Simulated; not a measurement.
# Au, PBEsol: a self-consistent calculation at fixed positions

Program: an electronic-structure code (development build), plane waves with its own PAW datasets. The system is an isolated atom, molecule or cluster in a periodic box.

## Input

Lengths are in Å, energies in eV and positions fractional. Keys for the starting density, mixing and convergence are left out.

```yaml
crystal:
  lattice:
    - [9.665001, 0.0, 0.0]
    - [0.0, 8.985132, 0.0]
    - [0.0, 0.0, 9.298713]
  atoms:
    - { symbol: Au, position: [0.064015, 0.256539, 0.141706] }
kpoints:
  mp_grid: { grid: [1, 1, 1], shift: [0.0, 0.0, 0.0] }
magnetization:
  spin_polarized: false
scf:
  occupations: { method: fermi_dirac }
  lower_state_search: "off"
hamiltonian:
  pseudopotentials: { kind: paw }
  xc: pbesol
basis:
  ecutwfc: 420
```

## Result

- Free energy: -13003.3176 eV per cell, -13003.3176 eV per atom (its zero depends on the PAW datasets)
- Energy extrapolated to zero smearing: -13003.2482 eV per cell
- Valence electrons: 19
- k-points at the start of the run: 1
- Spin: not polarised

Electrons near each atom are the smooth valence density's integral over a sphere (radii in Å: Au 1.40). The spheres may overlap, only waves up to 11 Å⁻¹ are summed, and the values aren't ionic charges.

| Atom | Electrons |
|---|---|
| Au 1 | 17.56 |

Long-wave Fourier components of the smooth valence density, as its integral over the cell times exp(-iG·r), in electrons:

| h k l | d, Å | Re | Im |
|---|---|---|---|
| 1 0 0 | 9.665 | 16.6 | -7.06 |
| 0 0 1 | 9.299 | 11.3 | -14.0 |
| 0 1 0 | 8.985 | -0.73 | -17.9 |
| 1 0 1 | 6.701 | 4.69 | -16.4 |
| 1 0 -1 | 6.701 | 15.1 | 8.02 |
| 1 1 0 | 6.581 | -7.30 | -15.4 |
| 1 -1 0 | 6.581 | 6.02 | 15.9 |
| 0 1 1 | 6.462 | -13.6 | -10.1 |
| 0 1 -1 | 6.462 | 12.7 | -11.2 |
| 1 1 1 | 5.372 | -15.7 | -3.80 |
| 1 1 -1 | 5.372 | 6.99 | -14.6 |
| 1 -1 1 | 5.372 | 15.3 | 5.07 |
| 1 -1 -1 | 5.372 | -8.16 | 14.0 |
| 2 0 0 | 4.832 | 10.8 | -11.2 |

This state isn't known to be the ground state.
